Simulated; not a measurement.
# Ag2Yb2S3Se, PBE +U: a self-consistent calculation at fixed positions

Program: an electronic-structure code (development build), plane waves with its own PAW datasets. The cell is a crystal's, with a point defect. It was generated, and needn't be a real material.

## Input

Lengths are in Å, energies in eV and positions fractional. Keys for the starting density, mixing and convergence are left out.

```yaml
crystal:
  lattice:
    - [-0.015041, 5.462408, 0.003736]
    - [5.447941, -0.015041, -0.149427]
    - [2.881095, 2.719567, -6.003534]
  atoms:
    - { symbol: Ag, position: [0.029559, 0.033264, 0.951359] }
    - { symbol: Ag, position: [0.761961, 0.253785, 0.463411] }
    - { symbol: Yb, position: [0.516223, 0.509233, 0.968485] }
    - { symbol: Yb, position: [0.272668, 0.759887, 0.463722] }
    - { symbol: S, position: [0.220938, 0.200713, 0.576021] }
    - { symbol: S, position: [0.965756, 0.481484, 0.077246] }
    - { symbol: Se, position: [0.75209, 0.7494, 0.498483] }
    - { symbol: S, position: [0.499065, 0.995309, 0.001636] }
kpoints:
  mp_grid: { grid: [4, 4, 3], shift: [0.0, 0.5, 0.5] }
magnetization:
  spin_polarized: true
scf:
  occupations: { method: gaussian, width: 0.1487 }
hamiltonian:
  pseudopotentials: { kind: paw }
  xc: pbe
  hubbard:
    projectors: all-electron-ortho-atomic
    sites: [{ species: Yb, l: f, u_eff: 5.42 }]
basis:
  ecutwfc: 420
```

## Result

- Free energy: -50952.1677 eV per cell, -6369.0210 eV per atom (its zero depends on the PAW datasets)
- Energy extrapolated to zero smearing: -50952.1337 eV per cell
- Valence electrons: 120
- k-points at the start of the run: 24
- Spin: collinear, with every site's spin moment under 0.01 μB

Electrons near each atom are the smooth valence density's integral over a sphere (radii in Å: Ag 1.40, Yb 1.40, S 1.32, Se 1.40). The spheres may overlap, only waves up to 11 Å⁻¹ are summed, and the values aren't ionic charges.

| Atom | Electrons |
|---|---|
| Ag 1 | 18.07 |
| Ag 2 | 18.07 |
| Yb 3 | 22.12 |
| Yb 4 | 22.16 |
| S 5 | 5.42 |
| S 6 | 5.39 |
| Se 7 | 15.16 |
| S 8 | 5.33 |

Long-wave Fourier components of the smooth valence density, as its integral over the cell times exp(-iG·r), in electrons:

| h k l | d, Å | Re | Im |
|---|---|---|---|
| 0 0 1 | 5.924 | -9.62 | 0.39 |
| 0 1 1 | 5.052 | -2.81 | -13.2 |
| 1 0 0 | 4.963 | -5.23 | 5.23 |
| 1 0 1 | 4.958 | -2.45 | -6.25 |
| 0 1 0 | 4.845 | -2.35 | 11.1 |
| 1 -1 0 | 3.866 | 8.85 | 0.82 |
| 1 1 1 | 3.845 | 8.89 | -2.40 |
| 1 -1 -1 | 3.298 | 39.1 | -19.4 |
| 0 1 2 | 3.284 | -6.13 | 14.8 |
| 1 1 2 | 3.283 | 39.4 | 19.1 |
| 1 0 -1 | 3.202 | -5.28 | -4.87 |
| 1 0 2 | 3.199 | -7.01 | 3.61 |
| 1 -1 1 | 3.180 | 39.7 | 14.7 |
| 1 1 0 | 3.170 | 39.1 | -14.9 |

This state isn't known to be the ground state.
